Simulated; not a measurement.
# V2B2O6, a composed functional: a self-consistent calculation at fixed positions

Program: an electronic-structure code (development build), plane waves with its own PAW datasets. The cell is a known structure type with other elements put in, at an estimated volume. It was generated, and needn't be a real material.

## Input

Lengths are in Å, energies in eV and positions fractional. Keys for the starting density, mixing and convergence are left out.

```yaml
crystal:
  lattice:
    - [4.48267167, 0.0, 0.0]
    - [-2.24133584, 3.88210934, 0.0]
    - [-2.24133584, 1.29403678, 4.87984655]
  atoms:
    - { symbol: V, position: [0.0, 0.0, 0.0] }
    - { symbol: V, position: [0.5, 0.5, 0.5] }
    - { symbol: B, position: [0.25, 0.75, 0.75] }
    - { symbol: B, position: [0.75, 0.25, 0.25] }
    - { symbol: O, position: [0.5264, 0.75, 0.75] }
    - { symbol: O, position: [0.25, 0.0264, 0.75] }
    - { symbol: O, position: [0.9736, 0.4736, 0.75] }
    - { symbol: O, position: [0.4736, 0.25, 0.25] }
    - { symbol: O, position: [0.75, 0.9736, 0.25] }
    - { symbol: O, position: [0.0264, 0.5264, 0.25] }
kpoints:
  mp_grid: { grid: [5, 5, 4], shift: [0.0, 0.0, 0.5] }
magnetization:
  spin_polarized: false
scf:
  occupations: { method: cold, width: 0.0155 }
  lower_state_search: "off"
hamiltonian:
  pseudopotentials: { kind: paw }
  xc: { exchange: r2scan, correlation: pbesol }
basis:
  ecutwfc: 500
```

## Result

- Free energy: -9580.5047 eV per cell, -958.0505 eV per atom (its zero depends on the PAW datasets)
- Energy extrapolated to zero smearing: -9580.5046 eV per cell
- Valence electrons: 68
- k-points at the start of the run: 30
- Spin: not polarised

Electrons near each atom are the smooth valence density's integral over a sphere (radii in Å: V 1.40, B 1.15, O 0.95). The spheres may overlap, only waves up to 11 Å⁻¹ are summed, and the values aren't ionic charges.

| Atom | Electrons |
|---|---|
| V 1 | 12.49 |
| V 2 | 12.49 |
| B 3 | 7.41 |
| B 4 | 7.41 |
| O 5 | 6.11 |
| O 6 | 6.11 |
| O 7 | 6.11 |
| O 8 | 6.11 |
| O 9 | 6.11 |
| O 10 | 6.11 |

Long-wave Fourier components of the smooth valence density, as its integral over the cell times exp(-iG·r), in electrons:

| h k l | d, Å | Re | Im |
|---|---|---|---|
| 1 0 -1 | 3.430 | 8.48 | 0.00 |
| 0 1 1 | 3.430 | 8.48 | 0.00 |
| 1 -1 0 | 3.430 | 8.49 | 0.00 |
| 0 1 -1 | 2.663 | 22.7 | 0.00 |
| 1 0 1 | 2.663 | 22.7 | 0.00 |
| 1 -1 -2 | 2.663 | 22.7 | 0.00 |
| 0 0 2 | 2.440 | -11.1 | 0.00 |
| 2 -1 -1 | 2.241 | 5.08 | 0.00 |
| 1 1 0 | 2.241 | 5.08 | 0.00 |
| 1 -2 -1 | 2.241 | 5.08 | 0.00 |
| 2 -1 -2 | 2.037 | 14.6 | 0.00 |
| 2 -1 0 | 2.037 | -14.6 | 0.00 |
| 1 1 1 | 2.037 | 14.6 | 0.00 |
| 1 1 -1 | 2.037 | -14.6 | 0.00 |

This state isn't known to be the ground state.
